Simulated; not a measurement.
# SrNiO3, ωPBEh: a self-consistent calculation at fixed positions

Program: an electronic-structure code (development build), plane waves with its own PAW datasets. The cell is a known structure type with other elements put in, at an estimated volume. It was generated, and needn't be a real material.

## Input

Lengths are in Å, energies in eV and positions fractional. Keys for the starting density, mixing and convergence are left out.

```yaml
crystal:
  lattice:
    - [3.79794721, 0.0, 0.0]
    - [0.0, 3.79794721, 0.0]
    - [0.0, 0.0, 3.79794721]
  atoms:
    - { symbol: Sr, position: [0.0, 0.0, 0.0] }
    - { symbol: Ni, position: [0.5, 0.5, 0.5], spin: 2.0 }
    - { symbol: O, position: [0.0, 0.5, 0.5] }
    - { symbol: O, position: [0.5, 0.0, 0.5] }
    - { symbol: O, position: [0.5, 0.5, 0.0] }
kpoints:
  mp_grid: { grid: [5, 5, 5], shift: [0, 0, 0] }
magnetization:
  spin_polarized: true
scf:
  occupations: { method: gaussian, width: 0.0723 }
hamiltonian:
  pseudopotentials: { kind: paw }
  xc: wpbeh
basis:
  ecutwfc: 420
```

## Result

- Free energy: -11086.6399 eV per cell, -2217.3280 eV per atom (its zero depends on the PAW datasets)
- Energy extrapolated to zero smearing: -11086.6383 eV per cell
- Valence electrons: 46
- k-points at the start of the run: 10
- Spin: collinear
- Total spin moment of the cell: about 0.0 μB

Electrons near each atom are the smooth valence density's integral over a sphere (radii in Å: Sr 1.40, Ni 1.38, O 0.95). The spheres may overlap, only waves up to 11 Å⁻¹ are summed, and the values aren't ionic charges. The spin moments are the program's own, from other spheres that don't overlap.

| Atom | Electrons | Spin moment, μB |
|---|---|---|
| Sr 1 | 8.10 | 0.01 |
| Ni 2 | 18.71 | 1.01 |
| O 3 | 5.66 | -0.34 |
| O 4 | 5.66 | -0.34 |
| O 5 | 5.66 | -0.34 |

Long-wave Fourier components of the smooth valence density, as its integral over the cell times exp(-iG·r), in electrons:

| h k l | d, Å | Re | Im |
|---|---|---|---|
| 0 0 1 | 3.798 | -13.7 | 0.00 |
| 0 1 0 | 3.798 | -13.7 | 0.00 |
| 1 0 0 | 3.798 | -13.7 | 0.00 |
| 0 1 1 | 2.686 | 12.5 | 0.00 |
| 0 1 -1 | 2.686 | 12.5 | 0.00 |
| 1 0 1 | 2.686 | 12.5 | 0.00 |
| 1 0 -1 | 2.686 | 12.5 | 0.00 |
| 1 1 0 | 2.686 | 12.5 | 0.00 |
| 1 -1 0 | 2.686 | 12.5 | 0.00 |
| 1 1 1 | 2.193 | 1.84 | 0.00 |
| 1 1 -1 | 2.193 | 1.84 | 0.00 |
| 1 -1 1 | 2.193 | 1.84 | 0.00 |
| 1 -1 -1 | 2.193 | 1.84 | 0.00 |
| 0 0 2 | 1.899 | 20.3 | 0.00 |

This state isn't known to be the ground state.
